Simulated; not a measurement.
# SeTb, a composed functional: a self-consistent calculation at fixed positions

Program: an electronic-structure code (development build), plane waves with its own PAW datasets. The cell is a known structure type with other elements put in, at an estimated volume. It was generated, and needn't be a real material.

## Input

Lengths are in Å, energies in eV and positions fractional. Keys for the starting density, mixing and convergence are left out.

```yaml
crystal:
  lattice:
    - [0.0, 2.939915, 2.939915]
    - [2.939915, 0.0, 2.939915]
    - [2.939915, 2.939915, 0.0]
  atoms:
    - { symbol: Se, position: [0.5, 0.5, 0.5] }
    - { symbol: Tb, position: [0.0, 0.0, 0.0] }
kpoints:
  mp_grid: { grid: [5, 5, 5], shift: [0.0, 0.0, 0.0] }
magnetization:
  spin_polarized: false
scf:
  occupations: { method: gaussian, width: 0.2223 }
  lower_state_search: "off"
hamiltonian:
  pseudopotentials: { kind: paw }
  xc: { exchange: slater, correlation: lda }
basis:
  ecutwfc: 420
```

## Result

- Free energy: -15116.4185 eV per cell, -7558.2093 eV per atom (its zero depends on the PAW datasets)
- Energy extrapolated to zero smearing: -15116.0528 eV per cell
- Valence electrons: 35
- k-points at the start of the run: 10
- Spin: not polarised

Electrons near each atom are the smooth valence density's integral over a sphere (radii in Å: Se 1.40, Tb 1.40). The spheres may overlap, only waves up to 11 Å⁻¹ are summed, and the values aren't ionic charges.

| Atom | Electrons |
|---|---|
| Se 1 | 15.16 |
| Tb 2 | 16.92 |

Long-wave Fourier components of the smooth valence density, as its integral over the cell times exp(-iG·r), in electrons:

| h k l | d, Å | Re | Im |
|---|---|---|---|
| 1 1 1 | 3.395 | 0.95 | 0.00 |
| 0 1 0 | 3.395 | 0.95 | 0.00 |
| 1 0 0 | 3.395 | 0.95 | 0.00 |
| 0 0 1 | 3.395 | 0.95 | 0.00 |
| 0 1 1 | 2.940 | 22.3 | 0.00 |
| 1 0 1 | 2.940 | 22.3 | 0.00 |
| 1 1 0 | 2.940 | 22.3 | 0.00 |
| 1 2 1 | 2.079 | 16.2 | 0.00 |
| 2 1 1 | 2.079 | 16.2 | 0.00 |
| 0 1 -1 | 2.079 | 16.2 | 0.00 |
| 1 0 -1 | 2.079 | 16.2 | 0.00 |
| 1 1 2 | 2.079 | 16.2 | 0.00 |
| 1 -1 0 | 2.079 | 16.2 | 0.00 |
| 0 1 2 | 1.773 | -0.30 | 0.00 |

This state isn't known to be the ground state.
